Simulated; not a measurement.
# N2Zn2Li2, PBE: a self-consistent calculation at fixed positions

Program: an electronic-structure code (development build), plane waves with its own PAW datasets. The cell is strained, with displaced atoms. It was generated, and needn't be a real material.

## Input

Lengths are in Å, energies in eV and positions fractional. Keys for the starting density, mixing and convergence are left out.

```yaml
crystal:
  lattice:
    - [-2.482773, 0.014225, 2.474626]
    - [2.503079, 0.005718, 2.494931]
    - [-0.008507, 5.037107, 0.019943]
  atoms:
    - { symbol: "N", position: [0.958667, 0.003251, 0.984917] }
    - { symbol: "N", position: [0.53347, 0.540374, 0.4023] }
    - { symbol: Zn, position: [0.048324, 0.402763, 0.74079] }
    - { symbol: Zn, position: [0.505318, 0.982761, 0.276558] }
    - { symbol: Li, position: [0.991222, 0.484308, 0.274618] }
    - { symbol: Li, position: [0.542931, 0.117592, 0.681862] }
kpoints:
  mp_grid: { grid: [5, 5, 4], shift: [0.5, 0.0, 0.0] }
magnetization:
  spin_polarized: false
scf:
  occupations: { method: fermi_dirac }
  lower_state_search: "off"
hamiltonian:
  pseudopotentials: { kind: paw }
  xc: pbe
basis:
  ecutwfc: 420
```

## Result

- Free energy: -7813.5241 eV per cell, -1302.2540 eV per atom (its zero depends on the PAW datasets)
- Energy extrapolated to zero smearing: -7813.5229 eV per cell
- Valence electrons: 40
- k-points at the start of the run: 51
- Spin: not polarised

Electrons near each atom are the smooth valence density's integral over a sphere (radii in Å: N 1.02, Zn 1.40, Li 1.40). The spheres may overlap, only waves up to 11 Å⁻¹ are summed, and the values aren't ionic charges.

| Atom | Electrons |
|---|---|
| N 1 | 4.72 |
| N 2 | 5.01 |
| Zn 3 | 11.55 |
| Zn 4 | 12.25 |
| Li 5 | 4.12 |
| Li 6 | 3.90 |

Long-wave Fourier components of the smooth valence density, as the integral over the cell of the density times exp(-iG·r), in electrons:

| h k l | d, Å | Re | Im |
|---|---|---|---|
| 0 0 1 | 5.037 | -2.83 | -2.22 |
| 0 1 0 | 3.534 | 1.13 | -4.94 |
| 1 0 0 | 3.505 | -0.39 | 0.07 |
| 0 1 1 | 2.897 | 11.9 | -9.56 |
| 0 1 -1 | 2.889 | -2.21 | 9.40 |
| 1 0 1 | 2.888 | 9.98 | 14.9 |
| 1 0 -1 | 2.866 | 4.57 | -14.5 |
| 0 0 2 | 2.518 | -13.6 | 4.15 |
| 1 -1 0 | 2.493 | -9.62 | 7.22 |
| 1 1 0 | 2.485 | -11.9 | -2.31 |
| 1 -1 1 | 2.237 | -1.31 | 2.07 |
| 1 1 1 | 2.235 | 2.12 | 1.13 |
| 1 -1 -1 | 2.231 | 6.37 | -1.26 |
| 1 1 -1 | 2.221 | 3.26 | 1.20 |

This state isn't known to be the ground state.
